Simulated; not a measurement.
# F4K2Ag, PBE: a self-consistent calculation at fixed positions

Program: an electronic-structure code (development build), plane waves with its own PAW datasets. The cell is a known structure type with other elements put in, then strained and with its atoms displaced. It was generated, and needn't be a real material.

## Input

Lengths are in Å, energies in eV and positions fractional. Keys for the starting density, mixing and convergence are left out.

```yaml
crystal:
  lattice:
    - [-0.172171, 4.248927, -0.002719]
    - [4.40025, -0.172171, -0.22692]
    - [2.46554, 2.04259, -6.831559]
  atoms:
    - { symbol: F, position: [0.161974, 0.207837, 0.684153] }
    - { symbol: F, position: [0.807064, 0.814593, 0.304597] }
    - { symbol: K, position: [0.375242, 0.352877, 0.289746] }
    - { symbol: K, position: [0.619325, 0.671493, 0.695768] }
    - { symbol: F, position: [0.521748, 0.003533, 0.00537] }
    - { symbol: F, position: [0.982614, 0.470748, 0.010103] }
    - { symbol: Ag, position: [0.0253, 0.055351, 0.998149] }
kpoints:
  mp_grid: { grid: [5, 5, 3], shift: [0.5, 0.0, 0.0] }
magnetization:
  spin_polarized: false
scf:
  occupations: { method: fermi_dirac }
  lower_state_search: "off"
hamiltonian:
  pseudopotentials: { kind: paw }
  xc: pbe
basis:
  ecutwfc: 420
```

## Result

- Free energy: -13901.9725 eV per cell, -1985.9961 eV per atom (its zero depends on the PAW datasets)
- Energy extrapolated to zero smearing: -13901.9264 eV per cell
- Valence electrons: 65
- k-points at the start of the run: 38
- Spin: not polarised

Electrons near each atom are the smooth valence density's integral over a sphere (radii in Å: F 0.96, K 1.40, Ag 1.40). The spheres may overlap, only waves up to 11 Å⁻¹ are summed, and the values aren't ionic charges.

| Atom | Electrons |
|---|---|
| F 1 | 6.67 |
| F 2 | 6.68 |
| K 3 | 7.82 |
| K 4 | 7.81 |
| F 5 | 6.70 |
| F 6 | 6.73 |
| Ag 7 | 18.37 |

Long-wave Fourier components of the smooth valence density, as its integral over the cell times exp(-iG·r), in electrons:

| h k l | d, Å | Re | Im |
|---|---|---|---|
| 0 0 1 | 6.690 | 21.3 | -0.85 |
| 0 1 1 | 4.289 | 15.6 | -6.15 |
| 1 0 1 | 4.050 | 17.4 | -0.08 |
| 0 1 0 | 4.034 | 11.4 | -6.08 |
| 1 0 0 | 4.032 | 11.0 | -0.46 |
| 0 0 2 | 3.345 | 7.34 | -2.23 |
| 0 1 2 | 3.298 | 12.3 | -4.92 |
| 1 -1 0 | 3.172 | 23.0 | 6.34 |
| 1 0 2 | 3.084 | 12.5 | -1.37 |
| 1 0 -1 | 3.061 | 10.3 | -1.61 |
| 0 1 -1 | 2.972 | 10.5 | -5.68 |
| 1 -1 -1 | 2.947 | -2.12 | 2.24 |
| 1 1 1 | 2.929 | 20.1 | -5.56 |
| 1 -1 1 | 2.792 | -8.56 | 2.16 |

This state isn't known to be the ground state.
